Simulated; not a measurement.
# Al2, r2SCAN: a self-consistent calculation at fixed positions

Program: an electronic-structure code (development build), plane waves with its own PAW datasets. The cell is a known structure type with other elements put in, then strained and with its atoms displaced. It was generated, and needn't be a real material.

## Input

Lengths are in Å, energies in eV and positions fractional. Keys for the starting density, mixing and convergence are left out.

```yaml
crystal:
  lattice:
    - [1.337875, 2.456538, -0.025153]
    - [-1.267064, 2.415656, 0.02943]
    - [-0.085591, 0.003872, 4.563148]
  atoms:
    - { symbol: Al, position: [0.3594, 0.296073, 0.239563] }
    - { symbol: Al, position: [0.665341, 0.695087, 0.742926] }
kpoints:
  mp_grid: { grid: [8, 8, 4], shift: [0.0, 0.0, 0.0] }
magnetization:
  spin_polarized: false
scf:
  occupations: { method: fermi_dirac, width: 0.0875 }
  lower_state_search: "off"
hamiltonian:
  pseudopotentials: { kind: paw }
  xc: r2scan
basis:
  ecutwfc: 500
```

## Result

- Free energy: -1080.5246 eV per cell, -540.2623 eV per atom (its zero depends on the PAW datasets)
- Energy extrapolated to zero smearing: -1080.5130 eV per cell
- Valence electrons: 6
- k-points at the start of the run: 132
- Spin: not polarised

Electrons near each atom are the smooth valence density's integral over a sphere (radii in Å: Al 1.40). The spheres may overlap, only waves up to 11 Å⁻¹ are summed, and the values aren't ionic charges.

| Atom | Electrons |
|---|---|
| Al 1 | 2.39 |
| Al 2 | 2.39 |

Long-wave Fourier components of the smooth valence density, as its integral over the cell times exp(-iG·r), in electrons:

| h k l | d, Å | Re | Im |
|---|---|---|---|
| 0 0 1 | 4.560 | 0.03 | 0.00 |
| 1 1 0 | 2.435 | -0.11 | 0.01 |
| 0 0 2 | 2.280 | 0.07 | 0.01 |
| 0 1 0 | 2.267 | 0.06 | 0.00 |
| 1 1 1 | 2.151 | -0.16 | 0.00 |
| 1 1 -1 | 2.146 | 0.16 | -0.02 |
| 1 0 -1 | 2.100 | -0.21 | 0.03 |
| 0 1 1 | 2.060 | 0.29 | 0.02 |
| 1 0 1 | 2.043 | 0.26 | -0.01 |
| 0 1 -1 | 2.002 | -0.34 | 0.01 |
| 1 1 2 | 1.667 | -0.18 | -0.01 |
| 1 1 -2 | 1.662 | -0.17 | 0.03 |
| 1 0 -2 | 1.657 | -0.17 | 0.03 |
| 0 1 2 | 1.637 | -0.07 | -0.01 |

This state isn't known to be the ground state.
